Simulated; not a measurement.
# Cr4S8Cd2, a composed functional: a self-consistent calculation at fixed positions

Program: an electronic-structure code (development build), plane waves with its own PAW datasets. The cell is strained, with displaced atoms. It was generated, and needn't be a real material.

## Input

Lengths are in Å, energies in eV and positions fractional. Keys for the starting density, mixing and convergence are left out.

```yaml
crystal:
  lattice:
    - [-0.030301, 5.051733, 5.179039]
    - [5.246678, -0.158162, 5.3069]
    - [4.927992, 4.860908, 0.160524]
  atoms:
    - { symbol: Cr, position: [0.623264, 0.614745, 0.626721] }
    - { symbol: Cr, position: [0.128077, 0.614091, 0.6354] }
    - { symbol: Cr, position: [0.61112, 0.63106, 0.121022] }
    - { symbol: Cr, position: [0.626617, 0.128398, 0.633115] }
    - { symbol: S, position: [0.372608, 0.395016, 0.394205] }
    - { symbol: S, position: [0.408467, 0.865418, 0.856457] }
    - { symbol: S, position: [0.39555, 0.39491, 0.828631] }
    - { symbol: S, position: [0.852255, 0.430425, 0.866383] }
    - { symbol: S, position: [0.827962, 0.394891, 0.388994] }
    - { symbol: S, position: [0.848519, 0.865579, 0.869745] }
    - { symbol: S, position: [0.391837, 0.83293, 0.385199] }
    - { symbol: S, position: [0.855125, 0.862274, 0.421659] }
    - { symbol: Cd, position: [0.005889, 0.995482, 0.999388] }
    - { symbol: Cd, position: [0.234911, 0.258091, 0.24817] }
kpoints:
  mp_grid: { grid: [3, 3, 3], shift: [0.0, 0.5, 0.5] }
magnetization:
  spin_polarized: false
scf:
  occupations: { method: fermi_dirac }
  lower_state_search: "off"
hamiltonian:
  pseudopotentials: { kind: paw }
  xc: { exchange: r2scan, correlation: pbesol }
basis:
  ecutwfc: 500
```

## Result

- Free energy: -37374.0297 eV per cell, -2669.5735 eV per atom (its zero depends on the PAW datasets)
- Energy extrapolated to zero smearing: -37373.7155 eV per cell
- Valence electrons: 144
- k-points at the start of the run: 14
- Spin: not polarised

Electrons near each atom are the smooth valence density's integral over a sphere (radii in Å: Cr 1.40, S 1.32, Cd 1.40). The spheres may overlap, only waves up to 11 Å⁻¹ are summed, and the values aren't ionic charges.

| Atom | Electrons |
|---|---|
| Cr 1 | 13.45 |
| Cr 2 | 13.35 |
| Cr 3 | 13.45 |
| Cr 4 | 13.30 |
| S 5 | 5.47 |
| S 6 | 5.50 |
| S 7 | 5.60 |
| S 8 | 5.50 |
| S 9 | 5.52 |
| S 10 | 5.49 |
| S 11 | 5.45 |
| S 12 | 5.47 |
| Cd 13 | 18.88 |
| Cd 14 | 18.88 |

Long-wave Fourier components of the smooth valence density, as its integral over the cell times exp(-iG·r), in electrons:

| h k l | d, Å | Re | Im |
|---|---|---|---|
| 0 1 0 | 6.119 | -5.60 | 3.52 |
| 1 0 0 | 5.923 | -3.10 | 2.07 |
| 1 1 1 | 5.867 | -4.78 | -2.41 |
| 0 0 1 | 5.629 | -1.75 | 4.63 |
| 1 1 0 | 5.156 | 0.87 | -0.94 |
| 0 1 1 | 5.087 | 1.92 | 1.31 |
| 1 0 1 | 5.026 | -1.02 | -2.52 |
| 1 2 1 | 3.728 | 31.5 | 1.29 |
| 1 -1 0 | 3.706 | 31.0 | 2.91 |
| 2 1 1 | 3.616 | 30.3 | 0.51 |
| 0 1 -1 | 3.583 | 30.6 | 2.07 |
| 1 0 -1 | 3.523 | 30.3 | 1.04 |
| 1 1 2 | 3.458 | 29.8 | -2.39 |
| 0 2 1 | 3.176 | 27.3 | 28.9 |

This state isn't known to be the ground state.
